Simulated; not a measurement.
# Pb8Pt2, r2SCAN: a self-consistent calculation at fixed positions

Program: an electronic-structure code (development build), plane waves with its own PAW datasets. The cell is a slab in vacuum. It was generated, and needn't be a real material.

## Input

Lengths are in Å, energies in eV and positions fractional. Keys for the starting density, mixing and convergence are left out.

```yaml
crystal:
  lattice:
    - [6.144742, 0.0, 0.0]
    - [0.109954, -6.471207, 0.0]
    - [0.0, 0.0, 22.61455596]
  atoms:
    - { symbol: Pb, position: [0.217543, 0.655193, 0.52646447] }
    - { symbol: Pb, position: [0.212566, 0.134829, 0.57175915] }
    - { symbol: Pb, position: [0.241053, 0.306586, 0.42318518] }
    - { symbol: Pb, position: [0.258156, 0.810543, 0.37586411] }
    - { symbol: Pb, position: [0.717161, 0.311744, 0.52894897] }
    - { symbol: Pb, position: [0.710927, 0.795333, 0.57149914] }
    - { symbol: Pb, position: [0.730478, 0.65432, 0.41821618] }
    - { symbol: Pb, position: [0.736679, 0.153256, 0.37825287] }
    - { symbol: Pt, position: [0.987881, 0.972717, 0.47402913] }
    - { symbol: Pt, position: [0.959856, 0.461171, 0.62413589] }
kpoints:
  mp_grid: { grid: [3, 3, 1], shift: [0.0, 0.5, 0.0] }
magnetization:
  spin_polarized: false
scf:
  occupations: { method: fermi_dirac, width: 0.0118 }
  lower_state_search: "off"
hamiltonian:
  pseudopotentials: { kind: paw }
  xc: r2scan
efield:
  axis: 3
  dipole_correction: true
basis:
  ecutwfc: 500
```

## Result

- Free energy: -120438.5664 eV per cell, -12043.8566 eV per atom (its zero depends on the PAW datasets)
- Energy extrapolated to zero smearing: -120438.5628 eV per cell
- Valence electrons: 148
- k-points at the start of the run: 5
- Spin: not polarised

Electrons near each atom are the smooth valence density's integral over a sphere (radii in Å: Pb 1.40, Pt 1.40). The spheres may overlap, only waves up to 11 Å⁻¹ are summed, and the values aren't ionic charges.

| Atom | Electrons |
|---|---|
| Pb 1 | 12.02 |
| Pb 2 | 11.98 |
| Pb 3 | 11.99 |
| Pb 4 | 11.94 |
| Pb 5 | 11.99 |
| Pb 6 | 11.96 |
| Pb 7 | 12.00 |
| Pb 8 | 11.94 |
| Pt 9 | 17.03 |
| Pt 10 | 16.85 |

Long-wave Fourier components of the smooth valence density, as the integral over the cell of the density times exp(-iG·r), in electrons:

| h k l | d, Å | Re | Im |
|---|---|---|---|
| 0 0 1 | 22.615 | -126 | -6.01 |
| 0 0 2 | 11.307 | 73.1 | 7.19 |
| 0 0 3 | 7.538 | -15.1 | -2.31 |
| 0 1 0 | 6.471 | 0.56 | 0.11 |
| 0 1 1 | 6.221 | 1.02 | -13.6 |
| 0 1 -1 | 6.221 | -5.16 | 12.5 |
| 1 0 0 | 6.144 | 28.7 | 5.05 |
| 1 0 1 | 5.929 | -27.0 | 5.74 |
| 1 0 -1 | 5.929 | -21.8 | -13.3 |
| 0 0 4 | 5.654 | -23.0 | -5.73 |
| 0 1 2 | 5.617 | 1.71 | 18.7 |
| 0 1 -2 | 5.617 | 9.55 | -15.6 |
| 1 0 2 | 5.398 | 17.6 | -11.2 |
| 1 0 -2 | 5.398 | 10.7 | 12.7 |

This state isn't known to be the ground state.
